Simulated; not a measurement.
# Hg4P4O16Li4, a composed functional: a self-consistent calculation at fixed positions

Program: an electronic-structure code (development build), plane waves with its own PAW datasets. The cell is strained, with displaced atoms. It was generated, and needn't be a real material.

## Input

Lengths are in Å, energies in eV and positions fractional. Keys for the starting density, mixing and convergence are left out.

```yaml
crystal:
  lattice:
    - [9.353726, -0.049174, 0.06787]
    - [-0.024587, 4.785498, 0.010112]
    - [4.736328, -0.006867, 7.955996]
  atoms:
    - { symbol: Hg, position: [0.16532, 0.993481, 0.161945] }
    - { symbol: Hg, position: [0.675759, 0.99731, 0.156226] }
    - { symbol: Hg, position: [0.075162, 0.511829, 0.842903] }
    - { symbol: Hg, position: [0.582639, 0.503745, 0.831743] }
    - { symbol: P, position: [0.369411, 0.510636, 0.258843] }
    - { symbol: P, position: [0.865032, 0.507734, 0.262663] }
    - { symbol: P, position: [0.38153, 0.999278, 0.744041] }
    - { symbol: P, position: [0.882843, 0.989612, 0.742248] }
    - { symbol: O, position: [0.005361, 0.30741, 0.1574] }
    - { symbol: O, position: [0.517281, 0.307969, 0.147169] }
    - { symbol: O, position: [0.228917, 0.814712, 0.859664] }
    - { symbol: O, position: [0.719551, 0.80901, 0.854985] }
    - { symbol: O, position: [0.339789, 0.66744, 0.13143] }
    - { symbol: O, position: [0.840476, 0.690208, 0.14301] }
    - { symbol: O, position: [0.421016, 0.183907, 0.855146] }
    - { symbol: O, position: [0.916794, 0.181412, 0.865645] }
    - { symbol: O, position: [0.413261, 0.69289, 0.370622] }
    - { symbol: O, position: [0.919777, 0.687437, 0.365146] }
    - { symbol: O, position: [0.037297, 0.807651, 0.618801] }
    - { symbol: O, position: [0.523023, 0.812855, 0.627335] }
    - { symbol: O, position: [0.204348, 0.291509, 0.376458] }
    - { symbol: O, position: [0.718616, 0.296001, 0.369464] }
    - { symbol: O, position: [0.332748, 0.197209, 0.63685] }
    - { symbol: O, position: [0.824781, 0.204538, 0.637782] }
    - { symbol: Li, position: [0.989043, 0.495348, 0.492434] }
    - { symbol: Li, position: [0.502175, 0.503428, 0.496845] }
    - { symbol: Li, position: [0.23943, 0.005349, 0.503719] }
    - { symbol: Li, position: [0.743564, 0.010883, 0.49898] }
kpoints:
  mp_grid: { grid: [3, 4, 3], shift: [0.0, 0.0, 0.0] }
magnetization:
  spin_polarized: false
scf:
  occupations: { method: fermi_dirac, width: 0.0839 }
  lower_state_search: "off"
hamiltonian:
  pseudopotentials: { kind: paw }
  xc:
    exchange: { pbe: { weight: 1.0, kappa: 0.868, mu: 0.1753 } }
    correlation: pbe
basis:
  ecutwfc: 420
```

## Result

- Free energy: -67808.4427 eV per cell, -2421.7301 eV per atom (its zero depends on the PAW datasets)
- Energy extrapolated to zero smearing: -67808.4427 eV per cell
- Valence electrons: 208
- k-points at the start of the run: 19
- Spin: not polarised

Electrons near each atom are the smooth valence density's integral over a sphere (radii in Å: Hg 1.40, P 1.39, O 0.95, Li 1.40). The spheres may overlap, only waves up to 11 Å⁻¹ are summed, and the values aren't ionic charges.

| Atom | Electrons |
|---|---|
| Hg 1 | 18.39 |
| Hg 2 | 18.44 |
| Hg 3 | 18.47 |
| Hg 4 | 18.57 |
| P 5 | 8.80 |
| P 6 | 9.87 |
| P 7 | 9.72 |
| P 8 | 8.38 |
| O 9 | 5.90 |
| O 10 | 5.82 |
| O 11 | 5.88 |
| O 12 | 5.85 |
| O 13 | 5.84 |
| O 14 | 5.89 |
| O 15 | 5.88 |
| O 16 | 5.78 |
| O 17 | 5.84 |
| O 18 | 5.88 |
| O 19 | 5.83 |
| O 20 | 5.93 |
| O 21 | 5.72 |
| O 22 | 5.86 |
| O 23 | 5.81 |
| O 24 | 5.74 |
| Li 25 | 3.60 |
| Li 26 | 3.39 |
| Li 27 | 3.54 |
| Li 28 | 3.38 |

Long-wave Fourier components of the smooth valence density, as its integral over the cell times exp(-iG·r), in electrons:

| h k l | d, Å | Re | Im |
|---|---|---|---|
| 1 0 1 | 8.107 | 0.87 | -2.22 |
| 1 0 0 | 8.002 | 1.36 | 1.60 |
| 0 0 1 | 7.921 | 24.5 | 0.02 |
| 0 1 0 | 4.785 | 0.43 | 1.78 |
| 2 0 1 | 4.676 | 1.20 | 1.27 |
| 1 0 2 | 4.628 | 1.34 | -0.23 |
| 1 0 -1 | 4.570 | 0.18 | 3.96 |
| 1 -1 1 | 4.133 | 1.69 | -0.04 |
| 1 -1 0 | 4.127 | -1.41 | -1.17 |
| 1 1 1 | 4.109 | 1.11 | 1.21 |
| 0 1 1 | 4.104 | -0.18 | -16.3 |
| 0 1 -1 | 4.088 | 1.36 | 20.2 |
| 1 1 0 | 4.087 | 1.99 | -0.04 |
| 2 0 2 | 4.053 | 0.72 | 20.1 |

This state isn't known to be the ground state.
